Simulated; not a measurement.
# Be2Li2P2, PBEsol with spin-orbit coupling: a self-consistent calculation at fixed positions

Program: an electronic-structure code (development build), plane waves with its own PAW datasets. The cell is a known structure type with other elements put in, at an estimated volume, with no exact symmetry. It was generated, and needn't be a real material.

## Input

Lengths are in Å, energies in eV and positions fractional. Keys for the starting density, mixing and convergence are left out.

```yaml
crystal:
  lattice:
    - [3.57115071, -0.07052122, 0.01012601]
    - [-0.07052122, 3.52533501, 0.02559804]
    - [0.01688713, 0.04268935, 6.0925007]
  atoms:
    - { symbol: Be, position: [0.962061, 0.005728, 0.008842] }
    - { symbol: Be, position: [0.461444, 0.505616, 0.003244] }
    - { symbol: Li, position: [0.442556, 0.974693, 0.659789] }
    - { symbol: Li, position: [0.935049, 0.592407, 0.378658] }
    - { symbol: P, position: [0.596868, 0.01277, 0.280087] }
    - { symbol: P, position: [0.998066, 0.498353, 0.806438] }
kpoints:
  mp_grid: { grid: [5, 5, 3], shift: [0.5, 0.5, 0.0] }
magnetization:
  noncollinear: true
  spin_orbit: true
scf:
  occupations: { method: fermi_dirac }
hamiltonian:
  pseudopotentials: { kind: paw_fr }
  xc: pbesol
basis:
  ecutwfc: 420
```

## Result

- Free energy: -2068.8774 eV per cell, -344.8129 eV per atom (its zero depends on the PAW datasets)
- Energy extrapolated to zero smearing: -2068.8725 eV per cell
- Valence electrons: 20
- k-points at the start of the run: 38
- Spin: spinor wavefunctions, with every site's spin moment under 0.01 μB

Electrons near each atom are the smooth valence density's integral over a sphere (radii in Å: Be 1.31, Li 1.40, P 1.39). The spheres may overlap, only waves up to 11 Å⁻¹ are summed, and the values aren't ionic charges.

| Atom | Electrons |
|---|---|
| Be 1 | 2.28 |
| Be 2 | 2.11 |
| Li 3 | 2.94 |
| Li 4 | 3.24 |
| P 5 | 4.67 |
| P 6 | 4.86 |

Long-wave Fourier components of the smooth valence density, as the integral over the cell of the density times exp(-iG·r), in electrons:

| h k l | d, Å | Re | Im |
|---|---|---|---|
| 0 0 1 | 6.092 | 0.34 | 0.00 |
| 1 0 0 | 3.569 | 0.46 | 1.59 |
| 0 1 0 | 3.523 | 0.30 | 1.25 |
| 1 0 1 | 3.088 | 2.96 | 0.33 |
| 1 0 -1 | 3.071 | -1.53 | -1.05 |
| 0 1 1 | 3.069 | -0.54 | -2.00 |
| 0 0 2 | 3.046 | -2.80 | 2.08 |
| 0 1 -1 | 3.031 | -1.20 | 0.11 |
| 1 -1 0 | 2.559 | -4.14 | -0.93 |
| 1 1 0 | 2.459 | -4.35 | 0.23 |
| 1 -1 -1 | 2.364 | 2.00 | 2.11 |
| 1 -1 1 | 2.354 | 1.51 | 0.31 |
| 1 0 2 | 2.324 | -0.57 | 2.96 |
| 0 1 2 | 2.321 | -1.51 | -3.14 |

This state isn't known to be the ground state.
